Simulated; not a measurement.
# K2Sb2As2, a composed functional: a self-consistent calculation at fixed positions

Program: an electronic-structure code (development build), plane waves with its own PAW datasets. The cell is a known structure type with other elements put in, then strained and with its atoms displaced. It was generated, and needn't be a real material.

## Input

Lengths are in Å, energies in eV and positions fractional. Keys for the starting density, mixing and convergence are left out.

```yaml
crystal:
  lattice:
    - [4.141912, 0.122628, 0.04961]
    - [-1.964757, 3.495189, -0.014607]
    - [0.154999, 0.036793, 12.836099]
  atoms:
    - { symbol: K, position: [0.312104, 0.678454, 0.979421] }
    - { symbol: K, position: [0.616771, 0.26071, 0.50921] }
    - { symbol: Sb, position: [0.029492, 0.057924, 0.287447] }
    - { symbol: Sb, position: [0.979082, 0.970512, 0.792838] }
    - { symbol: As, position: [0.296264, 0.683069, 0.679284] }
    - { symbol: As, position: [0.632246, 0.287388, 0.179289] }
kpoints:
  mp_grid: { grid: [5, 5, 2], shift: [0.5, 0.0, 0.0] }
magnetization:
  spin_polarized: false
scf:
  occupations: { method: fermi_dirac }
  lower_state_search: "off"
hamiltonian:
  pseudopotentials: { kind: paw }
  xc: { exchange: b88, correlation: pbe }
basis:
  ecutwfc: 420
```

## Result

- Free energy: -25828.7714 eV per cell, -4304.7952 eV per atom (its zero depends on the PAW datasets)
- Energy extrapolated to zero smearing: -25828.6873 eV per cell
- Valence electrons: 78
- k-points at the start of the run: 26
- Spin: not polarised

Electrons near each atom are the smooth valence density's integral over a sphere (radii in Å: K 1.40, Sb 1.40, As 1.40). The spheres may overlap, only waves up to 11 Å⁻¹ are summed, and the values aren't ionic charges.

| Atom | Electrons |
|---|---|
| K 1 | 7.86 |
| K 2 | 7.86 |
| Sb 3 | 13.08 |
| Sb 4 | 13.09 |
| As 5 | 14.01 |
| As 6 | 13.99 |

Long-wave Fourier components of the smooth valence density, as its integral over the cell times exp(-iG·r), in electrons:

| h k l | d, Å | Re | Im |
|---|---|---|---|
| 0 0 1 | 12.833 | 0.42 | 1.48 |
| 0 0 2 | 6.417 | -25.2 | -7.38 |
| 0 0 3 | 4.278 | -1.20 | 4.32 |
| 1 0 0 | 3.670 | 2.79 | -4.53 |
| 0 1 0 | 3.552 | 9.22 | -2.90 |
| 1 0 1 | 3.551 | 15.0 | 3.16 |
| 1 0 -1 | 3.507 | -13.8 | -3.46 |
| 1 -1 0 | 3.485 | -2.17 | -0.95 |
| 0 1 1 | 3.427 | -24.7 | 1.39 |
| 0 1 -1 | 3.419 | 23.2 | 4.71 |
| 1 -1 1 | 3.379 | -11.6 | -1.55 |
| 1 -1 -1 | 3.348 | 13.6 | 3.50 |
| 1 0 2 | 3.219 | -15.7 | 17.5 |
| 0 0 4 | 3.208 | 15.2 | 6.12 |

This state isn't known to be the ground state.
